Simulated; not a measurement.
# GdPd2Al3, PBE: a self-consistent calculation at fixed positions

Program: an electronic-structure code (development build), plane waves with its own PAW datasets. The cell matches entry 1523411 of the Crystallography Open Database, at 1.048 times its volume per atom.

## Input

Lengths are in Å, energies in eV and positions fractional. Keys for the starting density, mixing and convergence are left out.

```yaml
crystal:
  lattice:
    - [5.47667882, 0.0, 0.0]
    - [-2.73833941, 4.74294767, 0.0]
    - [0.0, 0.0, 4.25965036]
  atoms:
    - { symbol: Gd, position: [0.0, 0.0, 0.0] }
    - { symbol: Pd, position: [0.3333, 0.6667, 0.0] }
    - { symbol: Pd, position: [0.6666, 0.3333, 0.0] }
    - { symbol: Al, position: [0.5, 0.0, 0.5] }
    - { symbol: Al, position: [0.5, 0.5, 0.5] }
    - { symbol: Al, position: [0.0, 0.5, 0.5] }
kpoints:
  mp_grid: { grid: [4, 4, 4], shift: [0.0, 0.0, 0.5] }
magnetization:
  spin_polarized: true
scf:
  occupations: { method: cold, width: 0.083 }
hamiltonian:
  pseudopotentials: { kind: paw }
  xc: pbe
basis:
  ecutwfc: 420
```

## Result

- Free energy: -24895.4142 eV per cell, -4149.2357 eV per atom (its zero depends on the PAW datasets)
- Energy extrapolated to zero smearing: -24895.4173 eV per cell
- Valence electrons: 63
- k-points at the start of the run: 14
- Spin: collinear
- Total spin moment of the cell: about 7.4 μB

Electrons near each atom are the smooth valence density's integral over a sphere (radii in Å: Gd 1.40, Pd 1.40, Al 1.40). The spheres may overlap, only waves up to 11 Å⁻¹ are summed, and the values aren't ionic charges. The spin moments are the program's own, from other spheres that don't overlap.

| Atom | Electrons | Spin moment, μB |
|---|---|---|
| Gd 1 | 15.62 | 7.05 |
| Pd 2 | 17.41 | 0.03 |
| Pd 3 | 17.41 | 0.03 |
| Al 4 | 2.22 | 0.01 |
| Al 5 | 2.22 | 0.01 |
| Al 6 | 2.22 | 0.01 |

Long-wave Fourier components of the smooth valence density, as its integral over the cell times exp(-iG·r), in electrons:

| h k l | d, Å | Re | Im |
|---|---|---|---|
| 0 1 0 | 4.743 | -2.61 | 0.00 |
| 1 0 0 | 4.743 | -2.62 | 0.00 |
| 1 -1 0 | 4.743 | -2.62 | 0.00 |
| 0 0 1 | 4.260 | 38.0 | 0.00 |
| 0 1 1 | 3.169 | -0.69 | 0.00 |
| 0 1 -1 | 3.169 | -0.69 | 0.00 |
| 1 0 1 | 3.169 | -0.69 | 0.00 |
| 1 0 -1 | 3.169 | -0.69 | 0.00 |
| 1 -1 1 | 3.169 | -0.69 | 0.00 |
| 1 -1 -1 | 3.169 | -0.69 | 0.00 |
| 1 1 0 | 2.738 | 30.7 | 0.01 |
| 1 -2 0 | 2.738 | 30.7 | 0.01 |
| 2 -1 0 | 2.738 | 30.7 | 0.01 |
| 0 2 0 | 2.372 | -0.96 | 0.00 |

This state isn't known to be the ground state.
